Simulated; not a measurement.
# NBa2H, PBE: a self-consistent calculation at fixed positions

Program: an electronic-structure code (development build), plane waves with its own PAW datasets. The cell is strained, with displaced atoms. It was generated, and needn't be a real material.

## Input

Lengths are in Å, energies in eV and positions fractional. Keys for the starting density, mixing and convergence are left out.

```yaml
crystal:
  lattice:
    - [4.042104, 0.030285, 0.088123]
    - [-1.994824, 3.450835, -0.097501]
    - [0.132034, -2.415347, 6.755871]
  atoms:
    - { symbol: "N", position: [0.50498, 0.035201, 0.52179] }
    - { symbol: Ba, position: [0.268992, 0.436358, 0.711549] }
    - { symbol: Ba, position: [0.68801, 0.46032, 0.248566] }
    - { symbol: H, position: [0.990825, 0.993327, 0.991121] }
kpoints:
  mp_grid: { grid: [5, 6, 3], shift: [0.0, 0.0, 0.5] }
magnetization:
  spin_polarized: false
scf:
  occupations: { method: cold, width: 0.1224 }
  lower_state_search: "off"
hamiltonian:
  pseudopotentials: { kind: paw }
  xc: pbe
basis:
  ecutwfc: 420
```

## Result

- Free energy: -12300.5304 eV per cell, -3075.1326 eV per atom (its zero depends on the PAW datasets)
- Energy extrapolated to zero smearing: -12300.5304 eV per cell
- Valence electrons: 26
- k-points at the start of the run: 46
- Spin: not polarised

Electrons near each atom are the smooth valence density's integral over a sphere (radii in Å: N 1.02, Ba 1.40, H 0.66). The spheres may overlap, only waves up to 11 Å⁻¹ are summed, and the values aren't ionic charges.

| Atom | Electrons |
|---|---|
| N 1 | 4.67 |
| Ba 2 | 7.53 |
| Ba 3 | 7.39 |
| H 4 | 0.62 |

Long-wave Fourier components of the smooth valence density, as its integral over the cell times exp(-iG·r), in electrons:

| h k l | d, Å | Re | Im |
|---|---|---|---|
| 0 0 1 | 6.713 | -5.70 | 0.58 |
| 1 0 0 | 3.475 | -5.27 | -0.15 |
| 0 1 -1 | 3.432 | -2.70 | 0.46 |
| 1 -1 0 | 3.385 | -0.34 | -1.20 |
| 0 0 2 | 3.357 | -3.23 | -2.93 |
| 1 -1 1 | 3.332 | -3.28 | 0.78 |
| 1 0 -1 | 3.295 | -2.88 | 0.31 |
| 0 1 0 | 3.245 | -2.92 | -3.30 |
| 1 0 1 | 2.913 | 10.6 | 1.18 |
| 0 1 -2 | 2.897 | 10.7 | 0.58 |
| 1 -1 -1 | 2.785 | 9.08 | -0.59 |
| 1 -1 2 | 2.700 | -2.99 | 0.27 |
| 1 0 -2 | 2.619 | 0.10 | -1.00 |
| 0 1 1 | 2.587 | -1.31 | 1.44 |

This state isn't known to be the ground state.
